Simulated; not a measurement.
# YCsS2, PBEsol: a self-consistent calculation at fixed positions

Program: an electronic-structure code (development build), plane waves with its own PAW datasets. The cell is a known structure type with other elements put in, at an estimated volume. It was generated, and needn't be a real material.

## Input

Lengths are in Å, energies in eV and positions fractional. Keys for the starting density, mixing and convergence are left out.

```yaml
crystal:
  lattice:
    - [4.091544, 0.0, 0.0]
    - [-2.045772, 3.543388, 0.0]
    - [-2.045772, 1.181129, 7.697593]
  atoms:
    - { symbol: "Y", position: [0.5, 0.5, 0.5] }
    - { symbol: Cs, position: [0.0, 0.0, 0.0] }
    - { symbol: S, position: [0.2309, 0.7691, 0.6927] }
    - { symbol: S, position: [0.7691, 0.2309, 0.3073] }
kpoints:
  mp_grid: { grid: [5, 5, 3], shift: [0.5, 0.5, 0.0] }
magnetization:
  spin_polarized: false
scf:
  occupations: { method: fermi_dirac }
  lower_state_search: "off"
hamiltonian:
  pseudopotentials: { kind: paw }
  xc: pbesol
basis:
  ecutwfc: 420
```

## Result

- Free energy: -11158.2092 eV per cell, -2789.5523 eV per atom (its zero depends on the PAW datasets)
- Energy extrapolated to zero smearing: -11158.2092 eV per cell
- Valence electrons: 32
- k-points at the start of the run: 24
- Spin: not polarised

Electrons near each atom are the smooth valence density's integral over a sphere (radii in Å: Y 1.40, Cs 1.40, S 1.32). The spheres may overlap, only waves up to 11 Å⁻¹ are summed, and the values aren't ionic charges.

| Atom | Electrons |
|---|---|
| Y 1 | 8.79 |
| Cs 2 | 6.72 |
| S 3 | 5.36 |
| S 4 | 5.36 |

Long-wave Fourier components of the smooth valence density, as the integral over the cell of the density times exp(-iG·r), in electrons:

| h k l | d, Å | Re | Im |
|---|---|---|---|
| 0 0 1 | 7.698 | -5.92 | 0.00 |
| 0 0 2 | 3.849 | 5.38 | 0.00 |
| 1 0 0 | 3.502 | -1.30 | 0.00 |
| 1 -1 -1 | 3.502 | -1.30 | 0.00 |
| 0 1 0 | 3.502 | -1.30 | 0.00 |
| 1 0 -1 | 3.388 | 3.34 | 0.00 |
| 1 -1 0 | 3.388 | 3.34 | 0.00 |
| 0 1 1 | 3.388 | 3.34 | 0.00 |
| 1 0 1 | 3.020 | 13.1 | 0.00 |
| 0 1 -1 | 3.020 | 13.1 | 0.00 |
| 1 -1 -2 | 3.020 | 13.1 | 0.00 |
| 1 0 -2 | 2.811 | 0.41 | 0.00 |
| 1 -1 1 | 2.811 | 0.41 | 0.00 |
| 0 1 2 | 2.811 | 0.41 | 0.00 |

This state isn't known to be the ground state.
